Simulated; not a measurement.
# Si8Se8Zr8, PBEsol: a self-consistent calculation at fixed positions

Program: an electronic-structure code (development build), plane waves with its own PAW datasets. The cell is disordered. It was generated, and needn't be a real material.

## Input

Lengths are in Å, energies in eV and positions fractional. Keys for the starting density, mixing and convergence are left out.

```yaml
crystal:
  lattice:
    - [6.975531, -0.481037, 0.959688]
    - [-0.198606, 7.714553, -0.666193]
    - [2.114802, -0.798249, 9.514484]
  atoms:
    - { symbol: Si, position: [0.233581, 0.331598, 0.189945] }
    - { symbol: Si, position: [0.309667, 0.329776, 0.552021] }
    - { symbol: Si, position: [0.91466, 0.264444, 0.376255] }
    - { symbol: Si, position: [0.700605, 0.911607, 0.03394] }
    - { symbol: Si, position: [0.094972, 0.144996, 0.026708] }
    - { symbol: Si, position: [0.583858, 0.711142, 0.213959] }
    - { symbol: Si, position: [0.823145, 0.792911, 0.60293] }
    - { symbol: Si, position: [0.851264, 0.499795, 0.266244] }
    - { symbol: Se, position: [0.183613, 0.939923, 0.792522] }
    - { symbol: Se, position: [0.546079, 0.465127, 0.025761] }
    - { symbol: Se, position: [0.488145, 0.425988, 0.307894] }
    - { symbol: Se, position: [0.561332, 0.605588, 0.525307] }
    - { symbol: Se, position: [0.740892, 0.188529, 0.192459] }
    - { symbol: Se, position: [0.458307, 0.740884, 0.792913] }
    - { symbol: Se, position: [0.996653, 0.142938, 0.565222] }
    - { symbol: Se, position: [0.41281, 0.010179, 0.984816] }
    - { symbol: Zr, position: [0.636953, 0.954696, 0.448267] }
    - { symbol: Zr, position: [0.164798, 0.65892, 0.369057] }
    - { symbol: Zr, position: [0.886723, 0.63022, 0.818995] }
    - { symbol: Zr, position: [0.180988, 0.488538, 0.959285] }
    - { symbol: Zr, position: [0.49629, 0.217738, 0.74523] }
    - { symbol: Zr, position: [0.99919, 0.839607, 0.154357] }
    - { symbol: Zr, position: [0.328772, 0.049452, 0.298155] }
    - { symbol: Zr, position: [0.842625, 0.204864, 0.881305] }
kpoints:
  mp_grid: { grid: [3, 3, 2], shift: [0.5, 0.5, 0.5] }
magnetization:
  spin_polarized: false
scf:
  occupations: { method: gaussian, width: 0.0704 }
  lower_state_search: "off"
hamiltonian:
  pseudopotentials: { kind: paw }
  xc: pbesol
basis:
  ecutwfc: 420
```

## Result

- Free energy: -81391.1172 eV per cell, -3391.2965 eV per atom (its zero depends on the PAW datasets)
- Energy extrapolated to zero smearing: -81391.0935 eV per cell
- Valence electrons: 256
- k-points at the start of the run: 9
- Spin: not polarised

Electrons near each atom are the smooth valence density's integral over a sphere (radii in Å: Si 1.40, Se 1.40, Zr 1.40). The spheres may overlap, only waves up to 11 Å⁻¹ are summed, and the values aren't ionic charges.

| Atom | Electrons |
|---|---|
| Si 1 | 3.71 |
| Si 2 | 3.19 |
| Si 3 | 3.43 |
| Si 4 | 3.51 |
| Si 5 | 3.72 |
| Si 6 | 3.50 |
| Si 7 | 3.24 |
| Si 8 | 3.46 |
| Se 9 | 15.06 |
| Se 10 | 15.19 |
| Se 11 | 15.52 |
| Se 12 | 15.21 |
| Se 13 | 15.37 |
| Se 14 | 15.09 |
| Se 15 | 15.09 |
| Se 16 | 15.24 |
| Zr 17 | 9.97 |
| Zr 18 | 9.96 |
| Zr 19 | 9.84 |
| Zr 20 | 10.00 |
| Zr 21 | 9.89 |
| Zr 22 | 10.00 |
| Zr 23 | 10.01 |
| Zr 24 | 9.99 |

Long-wave Fourier components of the smooth valence density, as the integral over the cell of the density times exp(-iG·r), in electrons:

| h k l | d, Å | Re | Im |
|---|---|---|---|
| 0 0 1 | 9.060 | 17.2 | -2.24 |
| 0 1 0 | 7.623 | 8.73 | -6.20 |
| 1 0 0 | 6.599 | -33.5 | -1.97 |
| 1 0 1 | 6.488 | 6.87 | -0.88 |
| 0 1 -1 | 6.295 | 18.9 | -17.1 |
| 0 1 1 | 5.460 | -14.1 | 6.24 |
| 1 -1 1 | 5.355 | -27.5 | -21.9 |
| 1 -1 0 | 5.114 | 8.22 | -4.97 |
| 1 1 0 | 4.873 | 34.3 | -13.1 |
| 1 0 -1 | 4.636 | -13.8 | -12.8 |
| 1 1 1 | 4.610 | 28.8 | -1.85 |
| 0 0 2 | 4.530 | -4.35 | 22.0 |
| 1 0 2 | 4.522 | 15.6 | -4.43 |
| 1 -1 2 | 4.231 | 23.3 | 5.47 |

This state isn't known to be the ground state.
